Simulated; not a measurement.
# NaRb2ReO6, r2SCAN: a self-consistent calculation at fixed positions

Program: an electronic-structure code (development build), plane waves with its own PAW datasets. The cell is a known structure type with other elements put in, at an estimated volume. It was generated, and needn't be a real material.

## Input

Lengths are in Å, energies in eV and positions fractional. Keys for the starting density, mixing and convergence are left out.

```yaml
crystal:
  lattice:
    - [0.0, 4.242867, 4.242867]
    - [4.242867, 0.0, 4.242867]
    - [4.242867, 4.242867, 0.0]
  atoms:
    - { symbol: Na, position: [0.5, 0.5, 0.5] }
    - { symbol: Rb, position: [0.25, 0.25, 0.25] }
    - { symbol: Rb, position: [0.75, 0.75, 0.75] }
    - { symbol: Re, position: [0.0, 0.0, 0.0] }
    - { symbol: O, position: [0.776, 0.224, 0.224] }
    - { symbol: O, position: [0.224, 0.776, 0.224] }
    - { symbol: O, position: [0.224, 0.776, 0.776] }
    - { symbol: O, position: [0.776, 0.224, 0.776] }
    - { symbol: O, position: [0.224, 0.224, 0.776] }
    - { symbol: O, position: [0.776, 0.776, 0.224] }
kpoints:
  mp_grid: { grid: [4, 4, 4], shift: [0.0, 0.0, 0.0] }
magnetization:
  spin_polarized: false
scf:
  occupations: { method: fermi_dirac, width: 0.0422 }
  lower_state_search: "off"
hamiltonian:
  pseudopotentials: { kind: paw }
  xc: r2scan
basis:
  ecutwfc: 500
```

## Result

- Free energy: -22336.4850 eV per cell, -2233.6485 eV per atom (its zero depends on the PAW datasets)
- Energy extrapolated to zero smearing: -22336.4428 eV per cell
- Valence electrons: 78
- k-points at the start of the run: 8
- Spin: not polarised

Electrons near each atom are the smooth valence density's integral over a sphere (radii in Å: Na 1.40, Rb 1.40, Re 1.40, O 0.95). The spheres may overlap, only waves up to 11 Å⁻¹ are summed, and the values aren't ionic charges.

| Atom | Electrons |
|---|---|
| Na 1 | 8.45 |
| Rb 2 | 7.48 |
| Rb 3 | 7.48 |
| Re 4 | 14.74 |
| O 5 | 5.62 |
| O 6 | 5.62 |
| O 7 | 5.62 |
| O 8 | 5.62 |
| O 9 | 5.62 |
| O 10 | 5.62 |

Long-wave Fourier components of the smooth valence density, as its integral over the cell times exp(-iG·r), in electrons:

| h k l | d, Å | Re | Im |
|---|---|---|---|
| 0 0 1 | 4.899 | 8.80 | 0.00 |
| 0 1 0 | 4.899 | 8.80 | 0.00 |
| 1 0 0 | 4.899 | 8.80 | 0.00 |
| 1 1 1 | 4.899 | 8.80 | 0.00 |
| 0 1 1 | 4.243 | 17.2 | 0.00 |
| 1 0 1 | 4.243 | 17.2 | 0.00 |
| 1 1 0 | 4.243 | 17.2 | 0.00 |
| 0 1 -1 | 3.000 | 14.9 | 0.00 |
| 1 0 -1 | 3.000 | 14.9 | 0.00 |
| 1 1 2 | 3.000 | 14.9 | 0.00 |
| 1 2 1 | 3.000 | 14.9 | 0.00 |
| 1 -1 0 | 3.000 | 14.9 | 0.00 |
| 2 1 1 | 3.000 | 14.9 | 0.00 |
| 1 1 -1 | 2.558 | -0.78 | 0.00 |

This state isn't known to be the ground state.
